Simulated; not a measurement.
# Cl2B6Pr4, a composed functional +U: a self-consistent calculation at fixed positions

Program: an electronic-structure code (development build), plane waves with its own PAW datasets. The cell is disordered. It was generated, and needn't be a real material.

## Input

Lengths are in Å, energies in eV and positions fractional. Keys for the starting density, mixing and convergence are left out.

```yaml
crystal:
  lattice:
    - [5.723049, -0.478831, -0.948754]
    - [-0.703194, 6.960045, -0.667092]
    - [1.21678, 0.013273, 5.576614]
  atoms:
    - { symbol: Cl, position: [0.619164, 0.626612, 0.409029] }
    - { symbol: Cl, position: [0.80621, 0.768825, 0.120011] }
    - { symbol: B, position: [0.645871, 0.476192, 0.079407] }
    - { symbol: B, position: [0.83987, 0.228856, 0.102049] }
    - { symbol: B, position: [0.963579, 0.04076, 0.280997] }
    - { symbol: B, position: [0.359361, 0.034339, 0.451407] }
    - { symbol: B, position: [0.208728, 0.260827, 0.396738] }
    - { symbol: B, position: [0.614011, 0.994618, 0.212215] }
    - { symbol: Pr, position: [0.789579, 0.945391, 0.713287] }
    - { symbol: Pr, position: [0.321467, 0.168239, 0.931237] }
    - { symbol: Pr, position: [0.204357, 0.615879, 0.191627] }
    - { symbol: Pr, position: [0.878248, 0.428676, 0.661635] }
kpoints:
  mp_grid: { grid: [3, 3, 3], shift: [0.5, 0.5, 0.5] }
magnetization:
  spin_polarized: false
scf:
  occupations: { method: cold, width: 0.1114 }
hamiltonian:
  pseudopotentials: { kind: paw }
  xc: { exchange: r2scan, correlation: pbe }
  hubbard:
    projectors: all-electron-ortho-atomic
    sites: [{ species: Pr, l: f, u_eff: 4.47 }]
basis:
  ecutwfc: 500
```

## Result

- Free energy: -30882.1040 eV per cell, -2573.5087 eV per atom (its zero depends on the PAW datasets)
- Energy extrapolated to zero smearing: -30882.1043 eV per cell
- Valence electrons: 84
- k-points at the start of the run: 14
- Spin: not polarised

Electrons near each atom are the smooth valence density's integral over a sphere (radii in Å: Cl 1.28, B 1.15, Pr 1.40). The spheres may overlap, only waves up to 11 Å⁻¹ are summed, and the values aren't ionic charges.

| Atom | Electrons |
|---|---|
| Cl 1 | 6.60 |
| Cl 2 | 6.68 |
| B 3 | 2.62 |
| B 4 | 2.49 |
| B 5 | 2.69 |
| B 6 | 2.41 |
| B 7 | 2.53 |
| B 8 | 2.62 |
| Pr 9 | 10.45 |
| Pr 10 | 10.40 |
| Pr 11 | 10.37 |
| Pr 12 | 10.42 |

Eigenvalues of the Hubbard occupation matrices (for one spin):

- Pr 9 4f: 0.01 0.01 0.01 0.01 0.02 0.03 0.99
- Pr 10 4f: 0.01 0.01 0.01 0.01 0.01 0.02 0.98
- Pr 11 4f: 0.01 0.01 0.01 0.01 0.02 0.03 0.99
- Pr 12 4f: 0.01 0.01 0.01 0.01 0.02 0.02 0.99

Long-wave Fourier components of the smooth valence density, as its integral over the cell times exp(-iG·r), in electrons:

| h k l | d, Å | Re | Im |
|---|---|---|---|
| 0 1 0 | 6.893 | -0.55 | 0.20 |
| 1 0 0 | 5.739 | 5.26 | 9.05 |
| 0 0 1 | 5.669 | 4.23 | -3.50 |
| 1 -1 0 | 4.804 | 5.29 | 1.91 |
| 0 1 -1 | 4.623 | -7.15 | -9.66 |
| 0 1 1 | 4.169 | 13.7 | 3.81 |
| 1 0 1 | 4.100 | -11.5 | -3.62 |
| 1 1 0 | 4.100 | -11.9 | 1.89 |
| 1 0 -1 | 3.969 | 7.70 | -10.4 |
| 1 -1 1 | 3.861 | 5.60 | -5.10 |
| 1 -1 -1 | 3.496 | -1.15 | -3.68 |
| 0 2 0 | 3.447 | 5.45 | -6.96 |
| 1 1 -1 | 3.386 | -5.42 | 13.8 |
| 1 1 1 | 3.262 | 1.08 | 2.20 |

This state isn't known to be the ground state.
